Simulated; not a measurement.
# As2Ge2, r2SCAN: a self-consistent calculation at fixed positions

Program: an electronic-structure code (development build), plane waves with its own PAW datasets. The cell is strained, with displaced atoms. It was generated, and needn't be a real material.

## Input

Lengths are in Å, energies in eV and positions fractional. Keys for the starting density, mixing and convergence are left out.

```yaml
crystal:
  lattice:
    - [-1.83231, 1.821507, 2.923178]
    - [3.659575, 0.04583, -0.032408]
    - [1.923971, 5.751534, -3.047618]
  atoms:
    - { symbol: As, position: [0.137677, 0.375735, 0.279823] }
    - { symbol: As, position: [0.666087, 0.429032, 0.786235] }
    - { symbol: Ge, position: [0.009472, 0.974123, 0.960666] }
    - { symbol: Ge, position: [0.538472, 0.019341, 0.495661] }
kpoints:
  mp_grid: { grid: [5, 6, 3], shift: [0.0, 0.5, 0.5] }
magnetization:
  spin_polarized: false
scf:
  occupations: { method: cold, width: 0.1936 }
  lower_state_search: "off"
hamiltonian:
  pseudopotentials: { kind: paw }
  xc: r2scan
basis:
  ecutwfc: 500
```

## Result

- Free energy: -18334.3050 eV per cell, -4583.5762 eV per atom (its zero depends on the PAW datasets)
- Energy extrapolated to zero smearing: -18334.3039 eV per cell
- Valence electrons: 58
- k-points at the start of the run: 45
- Spin: not polarised

Electrons near each atom are the smooth valence density's integral over a sphere (radii in Å: As 1.40, Ge 1.40). The spheres may overlap, only waves up to 11 Å⁻¹ are summed, and the values aren't ionic charges.

| Atom | Electrons |
|---|---|
| As 1 | 14.01 |
| As 2 | 14.24 |
| Ge 3 | 12.95 |
| Ge 4 | 12.88 |

Long-wave Fourier components of the smooth valence density, as the integral over the cell of the density times exp(-iG·r), in electrons:

| h k l | d, Å | Re | Im |
|---|---|---|---|
| 0 0 1 | 6.459 | 0.14 | 2.60 |
| 1 0 0 | 3.432 | 1.86 | 2.98 |
| 0 0 2 | 3.229 | -0.41 | 13.8 |
| 0 1 1 | 3.175 | -4.31 | 3.31 |
| 1 -1 0 | 3.145 | 1.43 | -0.98 |
| 1 0 1 | 3.135 | 0.47 | -8.41 |
| 1 -1 -1 | 3.129 | -1.55 | -10.2 |
| 0 1 0 | 3.082 | 2.87 | -11.2 |
| 1 0 -1 | 2.937 | 31.7 | 9.16 |
| 0 1 2 | 2.663 | 33.8 | 8.42 |
| 1 -1 1 | 2.599 | 35.4 | -4.28 |
| 1 -1 -2 | 2.573 | -3.96 | -5.10 |
| 0 1 -1 | 2.505 | 1.82 | 2.45 |
| 1 0 2 | 2.450 | -2.82 | 4.70 |

This state isn't known to be the ground state.
